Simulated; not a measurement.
# Au5Sr, a composed functional: a self-consistent calculation at fixed positions

Program: an electronic-structure code (development build), plane waves with its own PAW datasets. The cell is a known structure type with other elements put in, at an estimated volume. It was generated, and needn't be a real material.

## Input

Lengths are in Å, energies in eV and positions fractional. Keys for the starting density, mixing and convergence are left out.

```yaml
crystal:
  lattice:
    - [5.617311, 0.0, 0.0]
    - [-2.808655, 4.864736, 0.0]
    - [0.0, 0.0, 4.608895]
  atoms:
    - { symbol: Au, position: [0.3333, 0.6667, 0.0] }
    - { symbol: Au, position: [0.6666, 0.3333, 0.0] }
    - { symbol: Sr, position: [0.0, 0.0, 0.0] }
    - { symbol: Au, position: [0.5, 0.0, 0.5] }
    - { symbol: Au, position: [0.5, 0.5, 0.5] }
    - { symbol: Au, position: [0.0, 0.5, 0.5] }
kpoints:
  mp_grid: { grid: [4, 4, 4], shift: [0.0, 0.0, 0.5] }
magnetization:
  spin_polarized: false
scf:
  occupations: { method: fermi_dirac }
  lower_state_search: "off"
hamiltonian:
  pseudopotentials: { kind: paw }
  xc: { exchange: { pbe: 0.45, rpbe: 0.55 }, correlation: lyp }
basis:
  ecutwfc: 420
```

## Result

- Free energy: -69262.7291 eV per cell, -11543.7882 eV per atom (its zero depends on the PAW datasets)
- Energy extrapolated to zero smearing: -69262.6794 eV per cell
- Valence electrons: 105
- k-points at the start of the run: 14
- Spin: not polarised

Electrons near each atom are the smooth valence density's integral over a sphere (radii in Å: Au 1.40, Sr 1.40). The spheres may overlap, only waves up to 11 Å⁻¹ are summed, and the values aren't ionic charges.

| Atom | Electrons |
|---|---|
| Au 1 | 17.92 |
| Au 2 | 17.92 |
| Sr 3 | 8.01 |
| Au 4 | 17.93 |
| Au 5 | 17.92 |
| Au 6 | 17.92 |

Long-wave Fourier components of the smooth valence density, as its integral over the cell times exp(-iG·r), in electrons:

| h k l | d, Å | Re | Im |
|---|---|---|---|
| 0 1 0 | 4.865 | -24.3 | 0.00 |
| 1 0 0 | 4.865 | -24.3 | 0.00 |
| 1 -1 0 | 4.865 | -24.3 | 0.00 |
| 0 0 1 | 4.609 | -8.47 | 0.00 |
| 0 1 1 | 3.346 | 5.18 | 0.00 |
| 0 1 -1 | 3.346 | 5.18 | 0.00 |
| 1 0 1 | 3.346 | 5.17 | 0.00 |
| 1 0 -1 | 3.346 | 5.17 | 0.00 |
| 1 -1 1 | 3.346 | 5.17 | 0.00 |
| 1 -1 -1 | 3.346 | 5.17 | 0.00 |
| 1 1 0 | 2.809 | 15.1 | 0.01 |
| 1 -2 0 | 2.809 | 15.1 | 0.01 |
| 2 -1 0 | 2.809 | 15.1 | 0.01 |
| 0 2 0 | 2.432 | 22.1 | 0.00 |

This state isn't known to be the ground state.
